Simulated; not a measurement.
# Cu5Sr, PBE: a self-consistent calculation at fixed positions

Program: an electronic-structure code (development build), plane waves with its own PAW datasets. The cell is strained, with displaced atoms. It was generated, and needn't be a real material.

## Input

Lengths are in Å, energies in eV and positions fractional. Keys for the starting density, mixing and convergence are left out.

```yaml
crystal:
  lattice:
    - [5.225066, -0.074445, 0.026614]
    - [-2.677004, 4.61135, -0.05074]
    - [0.020528, -0.03334, 4.05721]
  atoms:
    - { symbol: Cu, position: [0.338399, 0.680512, 0.998161] }
    - { symbol: Cu, position: [0.613153, 0.324015, 0.974895] }
    - { symbol: Sr, position: [0.976976, 0.968408, 0.001059] }
    - { symbol: Cu, position: [0.504772, 0.053713, 0.51636] }
    - { symbol: Cu, position: [0.495127, 0.51289, 0.594629] }
    - { symbol: Cu, position: [0.917014, 0.479558, 0.488649] }
kpoints:
  mp_grid: { grid: [4, 4, 5], shift: [0.0, 0.0, 0.0] }
magnetization:
  spin_polarized: false
scf:
  occupations: { method: gaussian, width: 0.0926 }
  lower_state_search: "off"
hamiltonian:
  pseudopotentials: { kind: paw }
  xc: pbe
basis:
  ecutwfc: 420
```

## Result

- Free energy: -36668.7181 eV per cell, -6111.4530 eV per atom (its zero depends on the PAW datasets)
- Energy extrapolated to zero smearing: -36668.7118 eV per cell
- Valence electrons: 105
- k-points at the start of the run: 42
- Spin: not polarised

Electrons near each atom are the smooth valence density's integral over a sphere (radii in Å: Cu 1.40, Sr 1.40). The spheres may overlap, only waves up to 11 Å⁻¹ are summed, and the values aren't ionic charges.

| Atom | Electrons |
|---|---|
| Cu 1 | 18.58 |
| Cu 2 | 18.95 |
| Sr 3 | 8.09 |
| Cu 4 | 18.79 |
| Cu 5 | 18.91 |
| Cu 6 | 18.70 |

Long-wave Fourier components of the smooth valence density, as the integral over the cell of the density times exp(-iG·r), in electrons:

| h k l | d, Å | Re | Im |
|---|---|---|---|
| 1 -1 0 | 4.592 | -21.3 | -12.2 |
| 0 1 0 | 4.572 | -25.5 | -4.78 |
| 1 0 0 | 4.481 | -33.8 | 5.99 |
| 0 0 1 | 4.057 | -7.24 | 12.4 |
| 1 -1 1 | 3.066 | 9.85 | 13.8 |
| 0 1 -1 | 3.059 | 3.20 | 13.9 |
| 1 -1 -1 | 3.015 | 7.25 | -0.36 |
| 0 1 1 | 3.010 | 6.34 | 0.10 |
| 1 0 1 | 3.008 | -0.67 | -22.1 |
| 1 0 -1 | 3.007 | 0.59 | 2.81 |
| 1 -2 0 | 2.666 | 19.6 | -3.32 |
| 2 -1 0 | 2.612 | 19.8 | -0.47 |
| 1 1 0 | 2.601 | 19.6 | 0.86 |
| 2 -2 0 | 2.296 | 18.3 | 13.0 |

This state isn't known to be the ground state.
